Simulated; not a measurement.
# Cr2O2Br2, PBE +U: a self-consistent calculation at fixed positions

Program: an electronic-structure code (development build), plane waves with its own PAW datasets. The cell is strained, with displaced atoms. It was generated, and needn't be a real material.

## Input

Lengths are in Å, energies in eV and positions fractional. Keys for the starting density, mixing and convergence are left out.

```yaml
crystal:
  lattice:
    - [3.831289, 0.024459, -0.006248]
    - [0.020464, 3.254112, -0.020631]
    - [-0.013522, -0.053365, 8.349689]
  atoms:
    - { symbol: Cr, position: [0.263982, 0.253507, 0.107596], spin: 3.0 }
    - { symbol: Cr, position: [0.758899, 0.751461, 0.894633], spin: -3.0 }
    - { symbol: O, position: [0.254183, 0.742101, 0.966177] }
    - { symbol: O, position: [0.747709, 0.245969, 0.034506] }
    - { symbol: Br, position: [0.252573, 0.749195, 0.320198] }
    - { symbol: Br, position: [0.741636, 0.252691, 0.679769] }
kpoints:
  mp_grid: { grid: [5, 6, 2], shift: [0.5, 0.0, 0.5] }
magnetization:
  spin_polarized: true
scf:
  occupations: { method: fermi_dirac }
hamiltonian:
  pseudopotentials: { kind: paw }
  xc: pbe
  hubbard:
    projectors: all-electron-ortho-atomic
    sites: [{ species: Cr, l: d, u: 7.14, j: 0.47 }]
    double_counting: amf
basis:
  ecutwfc: 420
```

## Result

- Free energy: -13467.1694 eV per cell, -2244.5282 eV per atom (its zero depends on the PAW datasets)
- Energy extrapolated to zero smearing: -13467.1694 eV per cell
- Valence electrons: 54
- k-points at the start of the run: 30
- Spin: collinear
- Total spin moment of the cell: about 0.0 μB

Electrons near each atom are the smooth valence density's integral over a sphere (radii in Å: Cr 1.40, O 0.95, Br 1.40). The spheres may overlap, only waves up to 11 Å⁻¹ are summed, and the values aren't ionic charges. The spin moments are the program's own, from other spheres that don't overlap.

| Atom | Electrons | Spin moment, μB |
|---|---|---|
| Cr 1 | 13.78 | 0.57 |
| Cr 2 | 13.77 | -0.57 |
| O 3 | 5.78 | 0.06 |
| O 4 | 5.78 | -0.05 |
| Br 5 | 6.22 | 0.07 |
| Br 6 | 6.21 | -0.07 |

Long-wave Fourier components of the smooth valence density, as its integral over the cell times exp(-iG·r), in electrons:

| h k l | d, Å | Re | Im |
|---|---|---|---|
| 0 0 1 | 8.349 | 26.4 | -0.16 |
| 0 0 2 | 4.175 | 8.77 | -0.12 |
| 1 0 0 | 3.831 | -0.82 | 0.02 |
| 1 0 -1 | 3.486 | 16.6 | -0.67 |
| 1 0 1 | 3.478 | -17.2 | 0.87 |
| 0 1 0 | 3.254 | -0.32 | 0.00 |
| 0 1 -1 | 3.045 | 7.95 | 0.00 |
| 0 1 1 | 3.019 | -8.30 | 0.16 |
| 1 0 -2 | 2.827 | 9.81 | -1.05 |
| 1 0 2 | 2.818 | -9.98 | 1.52 |
| 0 0 3 | 2.783 | 4.18 | 0.12 |
| 0 1 -2 | 2.582 | 22.7 | 0.09 |
| 0 1 2 | 2.551 | -22.5 | 0.38 |
| 1 1 0 | 2.496 | -4.64 | 1.73 |

This state isn't known to be the ground state.
